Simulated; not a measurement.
# Co2Sb2S2, a composed functional: a self-consistent calculation at fixed positions

Program: an electronic-structure code (development build), plane waves with its own PAW datasets. The cell is disordered. It was generated, and needn't be a real material.

## Input

Lengths are in Å, energies in eV and positions fractional. Keys for the starting density, mixing and convergence are left out.

```yaml
crystal:
  lattice:
    - [4.572181, -0.103348, 0.37053]
    - [-0.347791, 5.152999, -0.334249]
    - [-0.018431, -1.398072, 4.966627]
  atoms:
    - { symbol: Co, position: [0.652366, 0.889933, 0.502321] }
    - { symbol: Co, position: [0.880018, 0.399885, 0.531536] }
    - { symbol: Sb, position: [0.39516, 0.21878, 0.240088] }
    - { symbol: Sb, position: [0.940041, 0.834246, 0.996775] }
    - { symbol: S, position: [0.150832, 0.849644, 0.502796] }
    - { symbol: S, position: [0.392805, 0.497612, 0.890302] }
kpoints:
  mp_grid: { grid: [4, 4, 4], shift: [0.5, 0.0, 0.5] }
magnetization:
  spin_polarized: false
scf:
  occupations: { method: fermi_dirac, width: 0.0103 }
  lower_state_search: "off"
hamiltonian:
  pseudopotentials: { kind: paw }
  xc: { exchange: r2scan, correlation: pbe }
basis:
  ecutwfc: 500
```

## Result

- Free energy: -25067.3426 eV per cell, -4177.8904 eV per atom (its zero depends on the PAW datasets)
- Energy extrapolated to zero smearing: -25067.3415 eV per cell
- Valence electrons: 76
- k-points at the start of the run: 32
- Spin: not polarised

Electrons near each atom are the smooth valence density's integral over a sphere (radii in Å: Co 1.39, Sb 1.40, S 1.32). The spheres may overlap, only waves up to 11 Å⁻¹ are summed, and the values aren't ionic charges.

| Atom | Electrons |
|---|---|
| Co 1 | 16.50 |
| Co 2 | 16.33 |
| Sb 3 | 13.03 |
| Sb 4 | 13.02 |
| S 5 | 5.47 |
| S 6 | 5.23 |

Long-wave Fourier components of the smooth valence density, as its integral over the cell times exp(-iG·r), in electrons:

| h k l | d, Å | Re | Im |
|---|---|---|---|
| 0 1 0 | 4.870 | 5.88 | 2.76 |
| 0 0 1 | 4.861 | -18.1 | -5.56 |
| 1 0 0 | 4.562 | 2.99 | 13.3 |
| 0 1 -1 | 4.192 | 10.2 | 11.4 |
| 1 -1 0 | 3.456 | 1.35 | -4.11 |
| 1 0 1 | 3.416 | -3.70 | -7.62 |
| 1 -1 1 | 3.266 | 12.9 | -18.6 |
| 1 0 -1 | 3.243 | 9.33 | -23.4 |
| 1 1 0 | 3.215 | -15.5 | 7.73 |
| 0 1 1 | 2.987 | -6.05 | -0.90 |
| 1 1 -1 | 2.934 | 7.37 | 11.5 |
| 0 2 -1 | 2.533 | -2.42 | -26.0 |
| 0 1 -2 | 2.530 | 6.78 | 15.1 |
| 1 -1 -1 | 2.513 | 25.1 | -7.95 |

This state isn't known to be the ground state.
